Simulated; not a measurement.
# SiH4, B3LYP: a self-consistent calculation at fixed positions

Program: an electronic-structure code (development build), plane waves with its own PAW datasets. The system is an isolated atom, molecule or cluster in a periodic box.

## Input

Lengths are in Å, energies in eV and positions fractional. Keys for the starting density, mixing and convergence are left out.

```yaml
crystal:
  lattice:
    - [9.749253, 0.0, 0.0]
    - [0.0, 9.75452, 0.0]
    - [0.0, 0.0, 9.879785]
  atoms:
    - { symbol: Si, position: [0.473950687, 0.467268939, 0.520549811] }
    - { symbol: H, position: [0.427313031, 0.445931401, 0.386440562] }
    - { symbol: H, position: [0.391614581, 0.417767701, 0.613559438] }
    - { symbol: H, position: [0.608385419, 0.39140312, 0.52192298] }
    - { symbol: H, position: [0.50677619, 0.60859688, 0.544459603] }
kpoints:
  mp_grid: { grid: [1, 1, 1], shift: [0, 0, 0] }
magnetization:
  spin_polarized: false
scf:
  occupations: { method: fermi_dirac, width: 0.0781 }
hamiltonian:
  pseudopotentials: { kind: paw }
  xc: b3lyp
basis:
  ecutwfc: 420
```

## Result

- Free energy: -704.1165 eV per cell, -140.8233 eV per atom (its zero depends on the PAW datasets)
- Valence electrons: 8
- k-points at the start of the run: 1
- Spin: not polarised

Electrons near each atom are the smooth valence density's integral over a sphere (radii in Å: Si 1.40, H 0.66). The spheres may overlap, only waves up to 11 Å⁻¹ are summed, and the values aren't ionic charges.

| Atom | Electrons |
|---|---|
| Si 1 | 4.30 |
| H 2 | 0.77 |
| H 3 | 0.84 |
| H 4 | 0.72 |
| H 5 | 0.76 |

Long-wave Fourier components of the smooth valence density, as its integral over the cell times exp(-iG·r), in electrons:

| h k l | d, Å | Re | Im |
|---|---|---|---|
| 0 0 1 | 9.880 | -6.86 | 0.84 |
| 0 1 0 | 9.755 | -6.70 | -1.54 |
| 1 0 0 | 9.749 | -6.81 | -0.92 |
| 0 1 1 | 6.941 | 5.82 | 0.61 |
| 0 1 -1 | 6.941 | 5.63 | 1.88 |
| 1 0 1 | 6.939 | 5.94 | -0.08 |
| 1 0 -1 | 6.939 | 5.79 | 1.26 |
| 1 1 0 | 6.896 | 5.54 | 2.02 |
| 1 -1 0 | 6.896 | 5.89 | -0.24 |
| 1 1 1 | 5.654 | -4.92 | -1.08 |
| 1 1 -1 | 5.654 | -4.77 | -1.93 |
| 1 -1 1 | 5.654 | -5.00 | 0.87 |
| 1 -1 -1 | 5.654 | -4.93 | -0.26 |
| 0 0 2 | 4.940 | 4.22 | -1.34 |

This state isn't known to be the ground state.
